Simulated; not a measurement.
# NaAg2S4Sb, PBE: a self-consistent calculation at fixed positions

Program: an electronic-structure code (development build), plane waves with its own PAW datasets. The cell is a known structure type with other elements put in, at an estimated volume. It was generated, and needn't be a real material.

## Input

Lengths are in Å, energies in eV and positions fractional. Keys for the starting density, mixing and convergence are left out.

```yaml
crystal:
  lattice:
    - [-3.364662, 3.364662, 4.123006]
    - [3.364662, -3.364662, 4.123006]
    - [3.364662, 3.364662, -4.123006]
  atoms:
    - { symbol: Na, position: [0.0, 0.0, 0.0] }
    - { symbol: Ag, position: [0.75, 0.25, 0.5] }
    - { symbol: Ag, position: [0.25, 0.75, 0.5] }
    - { symbol: S, position: [0.857, 0.459, 0.0] }
    - { symbol: S, position: [0.541, 0.541, 0.398] }
    - { symbol: S, position: [0.459, 0.857, 0.0] }
    - { symbol: S, position: [0.143, 0.143, 0.602] }
    - { symbol: Sb, position: [0.5, 0.5, 0.0] }
kpoints:
  mp_grid: { grid: [4, 4, 4], shift: [0.0, 0.0, 0.0] }
magnetization:
  spin_polarized: false
scf:
  occupations: { method: fermi_dirac }
  lower_state_search: "off"
hamiltonian:
  pseudopotentials: { kind: paw }
  xc: pbe
basis:
  ecutwfc: 420
```

## Result

- Free energy: -26762.4862 eV per cell, -3345.3108 eV per atom (its zero depends on the PAW datasets)
- Energy extrapolated to zero smearing: -26762.4842 eV per cell
- Valence electrons: 86
- k-points at the start of the run: 13
- Spin: not polarised

Electrons near each atom are the smooth valence density's integral over a sphere (radii in Å: Na 1.40, Ag 1.40, S 1.32, Sb 1.40). The spheres may overlap, only waves up to 11 Å⁻¹ are summed, and the values aren't ionic charges.

| Atom | Electrons |
|---|---|
| Na 1 | 8.12 |
| Ag 2 | 18.05 |
| Ag 3 | 18.05 |
| S 4 | 5.42 |
| S 5 | 5.42 |
| S 6 | 5.42 |
| S 7 | 5.42 |
| Sb 8 | 13.46 |

Long-wave Fourier components of the smooth valence density, as its integral over the cell times exp(-iG·r), in electrons:

| h k l | d, Å | Re | Im |
|---|---|---|---|
| 0 1 -1 | 5.214 | -7.40 | 0.00 |
| 0 1 0 | 5.214 | -7.40 | 0.00 |
| 1 0 0 | 5.214 | -7.40 | 0.00 |
| 1 0 -1 | 5.214 | -7.40 | 0.00 |
| 0 0 1 | 4.758 | -10.9 | 0.00 |
| 1 -1 0 | 4.758 | -10.9 | 0.00 |
| 1 1 -1 | 4.123 | -18.2 | 0.00 |
| 1 -1 1 | 3.365 | 33.7 | 0.00 |
| 1 -1 -1 | 3.365 | 33.7 | 0.00 |
| 0 2 -1 | 3.116 | 41.2 | 9.29 |
| 1 1 0 | 3.116 | 41.2 | -9.29 |
| 1 1 -2 | 3.116 | 41.2 | -9.29 |
| 2 0 -1 | 3.116 | 41.2 | 9.29 |
| 0 1 1 | 2.827 | -0.61 | 4.67 |

This state isn't known to be the ground state.
